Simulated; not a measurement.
# GdP, PBE0: a self-consistent calculation at fixed positions

Program: an electronic-structure code (development build), plane waves with its own PAW datasets. The cell is a known structure type with other elements put in, at an estimated volume. It was generated, and needn't be a real material.

## Input

Lengths are in Å, energies in eV and positions fractional. Keys for the starting density, mixing and convergence are left out.

```yaml
crystal:
  lattice:
    - [0.0, 2.890864, 2.890864]
    - [2.890864, 0.0, 2.890864]
    - [2.890864, 2.890864, 0.0]
  atoms:
    - { symbol: Gd, position: [0.0, 0.0, 0.0] }
    - { symbol: P, position: [0.5, 0.5, 0.5] }
kpoints:
  mp_grid: { grid: [3, 3, 3], shift: [0, 0, 0] }
magnetization:
  spin_polarized: false
scf:
  occupations: { method: fermi_dirac, width: 0.0437 }
hamiltonian:
  pseudopotentials: { kind: paw }
  xc: pbe0
basis:
  ecutwfc: 420
```

## Result

The hybrid ran on the mesh above. Its free energy and density were then corrected to a 5×5×5 mesh, by adding the change that a PBE run showed between the two meshes.

- Free energy: -10082.5094 eV per cell, -5041.2547 eV per atom (its zero depends on the PAW datasets)
- Valence electrons: 23
- Spin: not polarised

Electrons near each atom are the smooth valence density's integral over a sphere (radii in Å: Gd 1.40, P 1.39). The spheres may overlap, only waves up to 11 Å⁻¹ are summed, and the values aren't ionic charges.

| Atom | Electrons |
|---|---|
| Gd 1 | 15.82 |
| P 2 | 4.55 |

Long-wave Fourier components of the smooth valence density, as its integral over the cell times exp(-iG·r), in electrons:

| h k l | d, Å | Re | Im |
|---|---|---|---|
| 0 0 1 | 3.338 | 9.17 | 0.00 |
| 0 1 0 | 3.338 | 9.17 | 0.00 |
| 1 0 0 | 3.338 | 9.16 | 0.00 |
| 1 1 1 | 3.338 | 9.18 | 0.00 |
| 0 1 1 | 2.891 | 11.9 | 0.00 |
| 1 0 1 | 2.891 | 11.9 | 0.00 |
| 1 1 0 | 2.891 | 11.9 | 0.00 |
| 1 2 1 | 2.044 | 7.17 | 0.00 |
| 2 1 1 | 2.044 | 7.19 | 0.00 |
| 0 1 -1 | 2.044 | 7.21 | 0.00 |
| 1 0 -1 | 2.044 | 7.20 | 0.00 |
| 1 1 2 | 2.044 | 7.18 | 0.00 |
| 1 -1 0 | 2.044 | 7.20 | 0.00 |
| 0 1 2 | 1.743 | 5.29 | 0.00 |

A later search on this cell and these settings reached a lower state, so the state above isn't the ground state.
